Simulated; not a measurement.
# Te2Mg2, r2SCAN: a self-consistent calculation at fixed positions

Program: an electronic-structure code (development build), plane waves with its own PAW datasets. The cell is a known structure type with other elements put in, at an estimated volume. It was generated, and needn't be a real material.

## Input

Lengths are in Å, energies in eV and positions fractional. Keys for the starting density, mixing and convergence are left out.

```yaml
crystal:
  lattice:
    - [1.976433, 3.423282, 0.0]
    - [-1.976433, 3.423282, 0.0]
    - [0.0, 0.0, 6.644818]
  atoms:
    - { symbol: Te, position: [0.0, 0.0, 0.0] }
    - { symbol: Te, position: [0.0, 0.0, 0.5] }
    - { symbol: Mg, position: [0.3333, 0.3334, 0.25] }
    - { symbol: Mg, position: [0.6666, 0.6667, 0.75] }
kpoints:
  mp_grid: { grid: [5, 5, 3], shift: [0.0, 0.0, 0.5] }
magnetization:
  spin_polarized: false
scf:
  occupations: { method: fermi_dirac, width: 0.0327 }
  lower_state_search: "off"
hamiltonian:
  pseudopotentials: { kind: paw }
  xc: r2scan
basis:
  ecutwfc: 500
```

## Result

- Free energy: -17844.0813 eV per cell, -4461.0203 eV per atom (its zero depends on the PAW datasets)
- Energy extrapolated to zero smearing: -17844.0716 eV per cell
- Valence electrons: 52
- k-points at the start of the run: 18
- Spin: not polarised

Electrons near each atom are the smooth valence density's integral over a sphere (radii in Å: Te 1.40, Mg 1.40). The spheres may overlap, only waves up to 11 Å⁻¹ are summed, and the values aren't ionic charges.

| Atom | Electrons |
|---|---|
| Te 1 | 14.42 |
| Te 2 | 14.42 |
| Mg 3 | 8.98 |
| Mg 4 | 8.98 |

Long-wave Fourier components of the smooth valence density, as its integral over the cell times exp(-iG·r), in electrons:

| h k l | d, Å | Re | Im |
|---|---|---|---|
| 0 1 0 | 3.423 | 13.6 | 0.00 |
| 1 0 0 | 3.423 | 13.6 | 0.00 |
| 1 1 0 | 3.423 | 13.6 | 0.00 |
| 0 0 2 | 3.322 | 5.99 | 0.00 |
| 0 1 1 | 3.043 | -12.3 | 0.00 |
| 0 1 -1 | 3.043 | 12.3 | 0.00 |
| 1 0 1 | 3.043 | -12.3 | 0.00 |
| 1 0 -1 | 3.043 | 12.3 | 0.00 |
| 1 1 1 | 3.043 | 12.3 | 0.00 |
| 1 1 -1 | 3.043 | -12.3 | 0.00 |
| 0 1 2 | 2.384 | 21.2 | 0.00 |
| 0 1 -2 | 2.384 | 21.2 | 0.00 |
| 1 0 2 | 2.384 | 21.2 | 0.00 |
| 1 0 -2 | 2.384 | 21.2 | 0.00 |

This state isn't known to be the ground state.
